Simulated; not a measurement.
# Na4Ir2Br2, r2SCAN: a self-consistent calculation at fixed positions

Program: an electronic-structure code (development build), plane waves with its own PAW datasets. The cell is a known structure type with other elements put in, at an estimated volume. It was generated, and needn't be a real material.

## Input

Lengths are in Å, energies in eV and positions fractional. Keys for the starting density, mixing and convergence are left out.

```yaml
crystal:
  lattice:
    - [4.09542464, 0.0, 0.0]
    - [0.0, 6.98053188, 0.0]
    - [0.0, -2.39287042, 6.67235234]
  atoms:
    - { symbol: Na, position: [0.02037, 0.76842, 0.25537] }
    - { symbol: Na, position: [0.52121, 0.76797, 0.75364] }
    - { symbol: Na, position: [0.02121, 0.23203, 0.74636] }
    - { symbol: Na, position: [0.52037, 0.23158, 0.24463] }
    - { symbol: Ir, position: [0.52013, 0.50073, 0.00034] }
    - { symbol: Ir, position: [0.02013, 0.49927, 0.49966] }
    - { symbol: Br, position: [0.02162, 0.99945, 0.99954] }
    - { symbol: Br, position: [0.52162, 0.00055, 0.50046] }
kpoints:
  mp_grid: { grid: [5, 3, 3], shift: [0.5, 0.0, 0.5] }
magnetization:
  spin_polarized: false
scf:
  occupations: { method: fermi_dirac, width: 0.0393 }
  lower_state_search: "off"
hamiltonian:
  pseudopotentials: { kind: paw }
  xc: r2scan
basis:
  ecutwfc: 500
```

## Result

- Free energy: -35434.8697 eV per cell, -4429.3587 eV per atom (its zero depends on the PAW datasets)
- Energy extrapolated to zero smearing: -35434.8216 eV per cell
- Valence electrons: 84
- k-points at the start of the run: 15
- Spin: not polarised

Electrons near each atom are the smooth valence density's integral over a sphere (radii in Å: Na 1.40, Ir 1.40, Br 1.40). The spheres may overlap, only waves up to 11 Å⁻¹ are summed, and the values aren't ionic charges.

| Atom | Electrons |
|---|---|
| Na 1 | 8.37 |
| Na 2 | 8.37 |
| Na 3 | 8.37 |
| Na 4 | 8.37 |
| Ir 5 | 15.56 |
| Ir 6 | 15.56 |
| Br 7 | 6.17 |
| Br 8 | 6.17 |

Long-wave Fourier components of the smooth valence density, as its integral over the cell times exp(-iG·r), in electrons:

| h k l | d, Å | Re | Im |
|---|---|---|---|
| 0 0 1 | 6.672 | 0.00 | -0.03 |
| 0 1 0 | 6.571 | -14.8 | 0.00 |
| 0 1 -1 | 5.752 | 0.00 | -0.05 |
| 0 1 1 | 4.048 | 0.00 | 0.02 |
| 1 0 1 | 3.490 | -16.0 | 1.97 |
| 1 0 -1 | 3.490 | -16.0 | 1.97 |
| 0 1 -2 | 3.488 | -17.0 | 0.00 |
| 1 1 0 | 3.476 | -0.08 | -0.07 |
| 1 -1 0 | 3.476 | 0.08 | 0.07 |
| 0 2 -1 | 3.444 | 0.00 | -0.14 |
| 1 1 -1 | 3.336 | 1.30 | -0.12 |
| 1 -1 1 | 3.336 | 1.30 | -0.12 |
| 0 0 2 | 3.336 | 1.30 | 0.00 |
| 0 2 0 | 3.285 | 1.37 | 0.00 |

This state isn't known to be the ground state.
